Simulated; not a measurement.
# Ge4ZrScS6, a composed functional: a self-consistent calculation at fixed positions

Program: an electronic-structure code (development build), plane waves with its own PAW datasets. The cell is a crystal's, with a point defect. It was generated, and needn't be a real material.

## Input

Lengths are in Å, energies in eV and positions fractional. Keys for the starting density, mixing and convergence are left out.

```yaml
crystal:
  lattice:
    - [7.331386, -0.126956, -0.052185]
    - [-0.060385, 3.564747, 0.047086]
    - [-1.305413, 0.148856, 9.157858]
  atoms:
    - { symbol: Ge, position: [0.065309, 0.249798, 0.664612] }
    - { symbol: Ge, position: [0.93824, 0.747467, 0.338769] }
    - { symbol: Ge, position: [0.743029, 0.240042, 0.995311] }
    - { symbol: Ge, position: [0.246213, 0.741239, 0.004363] }
    - { symbol: Zr, position: [0.407294, 0.229731, 0.340652] }
    - { symbol: Sc, position: [0.576738, 0.743944, 0.668091] }
    - { symbol: S, position: [0.144242, 0.250502, 0.1917] }
    - { symbol: S, position: [0.863183, 0.74967, 0.810365] }
    - { symbol: S, position: [0.45982, 0.261416, 0.78496] }
    - { symbol: S, position: [0.545387, 0.739602, 0.216878] }
    - { symbol: S, position: [0.681745, 0.254425, 0.516235] }
    - { symbol: S, position: [0.309943, 0.759746, 0.486925] }
kpoints:
  mp_grid: { grid: [3, 5, 2], shift: [0.0, 0.0, 0.0] }
magnetization:
  spin_polarized: false
scf:
  occupations: { method: methfessel_paxton, width: 0.2222 }
  lower_state_search: "off"
hamiltonian:
  pseudopotentials: { kind: paw }
  xc: { exchange: r2scan, correlation: pbesol }
basis:
  ecutwfc: 500
```

## Result

- Free energy: -29034.7036 eV per cell, -2419.5586 eV per atom (its zero depends on the PAW datasets)
- Energy extrapolated to zero smearing: -29034.7085 eV per cell
- Valence electrons: 115
- k-points at the start of the run: 16
- Spin: not polarised

Electrons near each atom are the smooth valence density's integral over a sphere (radii in Å: Ge 1.40, Zr 1.40, Sc 1.40, S 1.32). The spheres may overlap, only waves up to 11 Å⁻¹ are summed, and the values aren't ionic charges.

| Atom | Electrons |
|---|---|
| Ge 1 | 12.39 |
| Ge 2 | 12.38 |
| Ge 3 | 12.43 |
| Ge 4 | 12.41 |
| Zr 5 | 10.67 |
| Sc 6 | 10.24 |
| S 7 | 5.59 |
| S 8 | 5.41 |
| S 9 | 5.57 |
| S 10 | 5.54 |
| S 11 | 5.62 |
| S 12 | 5.73 |

Long-wave Fourier components of the smooth valence density, as its integral over the cell times exp(-iG·r), in electrons:

| h k l | d, Å | Re | Im |
|---|---|---|---|
| 0 0 1 | 9.146 | -2.89 | -0.06 |
| 1 0 0 | 7.248 | -1.42 | -1.48 |
| 1 0 -1 | 6.138 | 6.49 | 1.15 |
| 1 0 1 | 5.312 | -5.45 | 0.51 |
| 0 0 2 | 4.573 | -0.99 | 0.88 |
| 1 0 -2 | 4.154 | 0.72 | -0.21 |
| 1 0 2 | 3.633 | -6.58 | 0.61 |
| 2 0 0 | 3.624 | 0.57 | -1.55 |
| 0 1 0 | 3.562 | 0.19 | 0.18 |
| 2 0 -1 | 3.554 | -40.9 | -3.02 |
| 0 1 1 | 3.350 | 6.72 | -0.83 |
| 0 1 -1 | 3.290 | -7.52 | 0.78 |
| 1 -1 0 | 3.236 | -5.10 | -0.13 |
| 2 0 1 | 3.211 | -11.6 | -0.09 |

This state isn't known to be the ground state.
